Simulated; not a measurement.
# Cs2I2Rh2Br2, r2SCAN: a self-consistent calculation at fixed positions

Program: an electronic-structure code (development build), plane waves with its own PAW datasets. The cell is a known structure type with other elements put in, then strained and with its atoms displaced. It was generated, and needn't be a real material.

## Input

Lengths are in Å, energies in eV and positions fractional. Keys for the starting density, mixing and convergence are left out.

```yaml
crystal:
  lattice:
    - [4.779259, -0.033931, 0.042225]
    - [2.444628, -7.641934, 0.083999]
    - [-0.06676, 0.061342, -7.526902]
  atoms:
    - { symbol: Cs, position: [0.386116, 0.18935, 0.256991] }
    - { symbol: Cs, position: [0.567497, 0.81343, 0.731085] }
    - { symbol: I, position: [0.287121, 0.425274, 0.747133] }
    - { symbol: I, position: [0.690391, 0.596025, 0.259339] }
    - { symbol: Rh, position: [0.894492, 0.244922, 0.767014] }
    - { symbol: Rh, position: [0.150998, 0.727105, 0.229565] }
    - { symbol: Br, position: [0.978962, 0.980632, 0.472408] }
    - { symbol: Br, position: [0.983501, 0.009183, 0.993614] }
kpoints:
  mp_grid: { grid: [4, 3, 3], shift: [0.5, 0.0, 0.5] }
magnetization:
  spin_polarized: false
scf:
  occupations: { method: fermi_dirac }
  lower_state_search: "off"
hamiltonian:
  pseudopotentials: { kind: paw }
  xc: r2scan
basis:
  ecutwfc: 500
```

## Result

- Free energy: -44848.6752 eV per cell, -5606.0844 eV per atom (its zero depends on the PAW datasets)
- Energy extrapolated to zero smearing: -44848.5590 eV per cell
- Valence electrons: 100
- k-points at the start of the run: 18
- Spin: not polarised

Electrons near each atom are the smooth valence density's integral over a sphere (radii in Å: Cs 1.40, I 1.40, Rh 1.40, Br 1.40). The spheres may overlap, only waves up to 11 Å⁻¹ are summed, and the values aren't ionic charges.

| Atom | Electrons |
|---|---|
| Cs 1 | 6.71 |
| Cs 2 | 6.71 |
| I 3 | 15.09 |
| I 4 | 15.18 |
| Rh 5 | 15.98 |
| Rh 6 | 16.09 |
| Br 7 | 6.14 |
| Br 8 | 6.18 |

Long-wave Fourier components of the smooth valence density, as its integral over the cell times exp(-iG·r), in electrons:

| h k l | d, Å | Re | Im |
|---|---|---|---|
| 0 1 0 | 7.624 | -10.5 | 1.97 |
| 0 0 1 | 7.525 | 1.38 | -0.79 |
| 0 1 -1 | 5.399 | -31.7 | -2.37 |
| 0 1 1 | 5.313 | 32.4 | -0.53 |
| 1 1 0 | 4.578 | 13.4 | -0.84 |
| 1 0 0 | 4.541 | 11.6 | -3.47 |
| 1 1 -1 | 3.949 | 2.94 | 0.86 |
| 1 0 -1 | 3.909 | 2.68 | -4.18 |
| 1 1 1 | 3.874 | 3.05 | -0.93 |
| 1 0 1 | 3.868 | 3.40 | 1.95 |
| 0 2 0 | 3.812 | -11.5 | -5.29 |
| 0 0 2 | 3.763 | -48.7 | 1.53 |
| 1 2 0 | 3.506 | 6.20 | -0.09 |
| 1 -1 0 | 3.457 | 7.58 | 7.28 |

This state isn't known to be the ground state.
